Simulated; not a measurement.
# W2BiCuO8, revPBE: a self-consistent calculation at fixed positions

Program: an electronic-structure code (development build), plane waves with its own PAW datasets. The cell is a slab in vacuum. It was generated, and needn't be a real material.

## Input

Lengths are in Å, energies in eV and positions fractional. Keys for the starting density, mixing and convergence are left out.

```yaml
crystal:
  lattice:
    - [5.091531, 0.0, 0.0]
    - [-0.162774, 6.088807, 0.0]
    - [0.0, 0.0, 17.007377]
  atoms:
    - { symbol: W, position: [0.090455, 0.815776, 0.19448] }
    - { symbol: W, position: [0.593407, 0.155938, 0.185692] }
    - { symbol: Bi, position: [0.581607, 0.65978, 0.036788] }
    - { symbol: Cu, position: [0.089718, 0.162016, 0.036721] }
    - { symbol: O, position: [0.78361, 0.858899, 0.251371] }
    - { symbol: O, position: [0.189099, 0.63026, 0.269772] }
    - { symbol: O, position: [0.922306, 0.647338, 0.121701] }
    - { symbol: O, position: [0.897231, 0.054203, 0.12799] }
    - { symbol: O, position: [0.45912, 0.357417, 0.122189] }
    - { symbol: O, position: [0.698015, 0.345763, 0.259828] }
    - { symbol: O, position: [0.392206, 0.888411, 0.133074] }
    - { symbol: O, position: [0.282935, 0.076851, 0.251789] }
kpoints:
  mp_grid: { grid: [4, 3, 1], shift: [0.5, 0.5, 0.0] }
magnetization:
  spin_polarized: false
scf:
  occupations: { method: methfessel_paxton, width: 0.0261 }
  lower_state_search: "off"
hamiltonian:
  pseudopotentials: { kind: paw }
  xc: revpbe
basis:
  ecutwfc: 420
```

## Result

- Free energy: -44368.1730 eV per cell, -3697.3477 eV per atom (its zero depends on the PAW datasets)
- Energy extrapolated to zero smearing: -44368.1730 eV per cell
- Valence electrons: 110
- k-points at the start of the run: 6
- Spin: not polarised

Electrons near each atom are the smooth valence density's integral over a sphere (radii in Å: W 1.40, Bi 1.40, Cu 1.40, O 0.95). The spheres may overlap, only waves up to 11 Å⁻¹ are summed, and the values aren't ionic charges.

| Atom | Electrons |
|---|---|
| W 1 | 13.78 |
| W 2 | 13.46 |
| Bi 3 | 12.52 |
| Cu 4 | 18.15 |
| O 5 | 5.61 |
| O 6 | 5.59 |
| O 7 | 5.73 |
| O 8 | 5.77 |
| O 9 | 5.72 |
| O 10 | 5.60 |
| O 11 | 5.77 |
| O 12 | 5.61 |

Long-wave Fourier components of the smooth valence density, as the integral over the cell of the density times exp(-iG·r), in electrons:

| h k l | d, Å | Re | Im |
|---|---|---|---|
| 0 0 1 | 17.007 | 57.6 | -73.9 |
| 0 0 2 | 8.504 | -13.5 | -52.1 |
| 0 1 0 | 6.089 | 17.8 | -0.60 |
| 0 1 1 | 5.732 | 11.4 | -18.0 |
| 0 1 -1 | 5.732 | 6.24 | 10.4 |
| 0 0 3 | 5.669 | -10.1 | -3.04 |
| 1 0 0 | 5.090 | 4.64 | -2.15 |
| 0 1 2 | 4.951 | -8.00 | -19.0 |
| 0 1 -2 | 4.951 | -6.04 | 4.79 |
| 1 0 1 | 4.876 | 3.81 | -3.19 |
| 1 0 -1 | 4.876 | 3.86 | -0.58 |
| 1 0 2 | 4.367 | 4.18 | -3.86 |
| 1 0 -2 | 4.367 | 3.10 | -1.83 |
| 0 0 4 | 4.252 | 16.5 | -6.10 |

This state isn't known to be the ground state.
